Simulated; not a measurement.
# Dy4Pd4Ga4, PBE: a self-consistent calculation at fixed positions

Program: an electronic-structure code (development build), plane waves with its own PAW datasets. The cell is disordered. It was generated, and needn't be a real material.

## Input

Lengths are in Å, energies in eV and positions fractional. Keys for the starting density, mixing and convergence are left out.

```yaml
crystal:
  lattice:
    - [6.701699, -0.780063, -0.248137]
    - [1.108787, 6.069055, -1.104632]
    - [-0.713492, 0.244874, 5.922202]
  atoms:
    - { symbol: Dy, position: [0.319905, 0.713125, 0.442421] }
    - { symbol: Dy, position: [0.910129, 0.049544, 0.763654] }
    - { symbol: Dy, position: [0.588793, 0.79395, 0.932711] }
    - { symbol: Dy, position: [0.73416, 0.450147, 0.547988] }
    - { symbol: Pd, position: [0.782208, 0.406306, 0.077567] }
    - { symbol: Pd, position: [0.167169, 0.299286, 0.448934] }
    - { symbol: Pd, position: [0.864264, 0.781436, 0.337591] }
    - { symbol: Pd, position: [0.224177, 0.955395, 0.087127] }
    - { symbol: Ga, position: [0.231077, 0.573471, 0.829578] }
    - { symbol: Ga, position: [0.311343, 0.334846, 0.102912] }
    - { symbol: Ga, position: [0.319236, 0.096173, 0.754153] }
    - { symbol: Ga, position: [0.534983, 0.093103, 0.315419] }
kpoints:
  mp_grid: { grid: [3, 3, 3], shift: [0.5, 0.0, 0.0] }
magnetization:
  spin_polarized: false
scf:
  occupations: { method: fermi_dirac }
  lower_state_search: "off"
hamiltonian:
  pseudopotentials: { kind: paw }
  xc: pbe
basis:
  ecutwfc: 420
```

## Result

- Free energy: -85432.7218 eV per cell, -7119.3935 eV per atom (its zero depends on the PAW datasets)
- Energy extrapolated to zero smearing: -85431.2370 eV per cell
- Valence electrons: 204
- k-points at the start of the run: 14
- Spin: not polarised

Electrons near each atom are the smooth valence density's integral over a sphere (radii in Å: Dy 1.40, Pd 1.40, Ga 1.40). The spheres may overlap, only waves up to 11 Å⁻¹ are summed, and the values aren't ionic charges.

| Atom | Electrons |
|---|---|
| Dy 1 | 18.08 |
| Dy 2 | 18.02 |
| Dy 3 | 18.17 |
| Dy 4 | 18.04 |
| Pd 5 | 17.22 |
| Pd 6 | 17.38 |
| Pd 7 | 17.25 |
| Pd 8 | 17.61 |
| Ga 9 | 12.16 |
| Ga 10 | 12.47 |
| Ga 11 | 12.39 |
| Ga 12 | 12.23 |

Long-wave Fourier components of the smooth valence density, as its integral over the cell times exp(-iG·r), in electrons:

| h k l | d, Å | Re | Im |
|---|---|---|---|
| 1 0 0 | 6.657 | -4.25 | -12.5 |
| 0 1 0 | 6.184 | 4.04 | 1.10 |
| 0 0 1 | 5.829 | -0.71 | -6.93 |
| 1 0 -1 | 4.756 | -7.80 | -6.17 |
| 1 1 0 | 4.639 | -5.85 | -21.9 |
| 0 1 -1 | 4.593 | 12.2 | -3.60 |
| 1 -1 0 | 4.430 | 5.61 | -3.52 |
| 1 0 1 | 4.090 | -10.1 | 3.95 |
| 1 1 -1 | 4.085 | -9.85 | -27.3 |
| 0 1 1 | 3.961 | 15.7 | 8.59 |
| 1 -1 1 | 3.535 | -20.0 | 5.18 |
| 1 -1 -1 | 3.518 | 25.0 | -6.25 |
| 2 0 0 | 3.329 | -55.4 | 18.1 |
| 1 1 1 | 3.300 | 5.47 | 6.59 |

This state isn't known to be the ground state.
